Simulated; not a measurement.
# Os2O4Tl2, LDA: a self-consistent calculation at fixed positions

Program: an electronic-structure code (development build), plane waves with its own PAW datasets. The cell is a known structure type with other elements put in, at an estimated volume. It was generated, and needn't be a real material.

## Input

Lengths are in Å, energies in eV and positions fractional. Keys for the starting density, mixing and convergence are left out.

```yaml
crystal:
  lattice:
    - [5.649615, 0.0, 0.0]
    - [-2.824807, 4.892714, 0.0]
    - [0.0, -3.261806, 4.959576]
  atoms:
    - { symbol: Os, position: [0.372, 0.744, 0.116], spin: 2, spin_axis: [-0.26637, 0.92631, 0.26647] }
    - { symbol: Os, position: [0.628, 0.256, 0.884], spin: 2, spin_axis: [-0.39747, -0.41857, -0.81659] }
    - { symbol: O, position: [0.5, 0.0, 0.5] }
    - { symbol: O, position: [0.5, 0.0, 0.0] }
    - { symbol: O, position: [0.0, 0.5, 0.0] }
    - { symbol: O, position: [0.5, 0.5, 0.0] }
    - { symbol: Tl, position: [0.124, 0.248, 0.372] }
    - { symbol: Tl, position: [0.876, 0.752, 0.628] }
kpoints:
  mp_grid: { grid: [4, 5, 4], shift: [0.5, 0.5, 0.5] }
magnetization:
  noncollinear: true
  spin_orbit: false
scf:
  occupations: { method: fermi_dirac }
hamiltonian:
  pseudopotentials: { kind: paw }
  xc: lda
basis:
  ecutwfc: 420
```

## Result

- Free energy: -46739.8971 eV per cell, -5842.4871 eV per atom (its zero depends on the PAW datasets)
- Energy extrapolated to zero smearing: -46739.8161 eV per cell
- Valence electrons: 82
- k-points at the start of the run: 40
- Spin: spinor wavefunctions, with every site's spin moment under 0.01 μB

Electrons near each atom are the smooth valence density's integral over a sphere (radii in Å: Os 1.40, O 0.95, Tl 1.40). The spheres may overlap, only waves up to 11 Å⁻¹ are summed, and the values aren't ionic charges.

| Atom | Electrons |
|---|---|
| Os 1 | 16.66 |
| Os 2 | 16.66 |
| O 3 | 5.72 |
| O 4 | 6.03 |
| O 5 | 6.03 |
| O 6 | 6.03 |
| Tl 7 | 11.20 |
| Tl 8 | 11.20 |

Long-wave Fourier components of the smooth valence density, as its integral over the cell times exp(-iG·r), in electrons:

| h k l | d, Å | Re | Im |
|---|---|---|---|
| 0 0 1 | 4.960 | 15.5 | 0.00 |
| 0 1 -1 | 4.648 | -13.8 | 0.00 |
| 1 0 0 | 4.648 | -13.7 | 0.00 |
| 1 -1 0 | 4.648 | -13.7 | 0.00 |
| 1 0 -1 | 4.088 | -0.59 | 0.00 |
| 0 1 0 | 4.088 | -0.60 | 0.00 |
| 1 -1 1 | 4.088 | -0.60 | 0.00 |
| 0 1 -2 | 2.961 | -31.1 | 0.00 |
| 1 0 1 | 2.961 | -31.1 | 0.00 |
| 1 -1 -1 | 2.961 | -31.1 | 0.00 |
| 1 1 -1 | 2.825 | 29.7 | 0.00 |
| 1 -2 1 | 2.825 | 29.7 | 0.00 |
| 2 -1 0 | 2.825 | 29.7 | 0.00 |
| 0 1 1 | 2.542 | -6.59 | 0.00 |

This state isn't known to be the ground state.
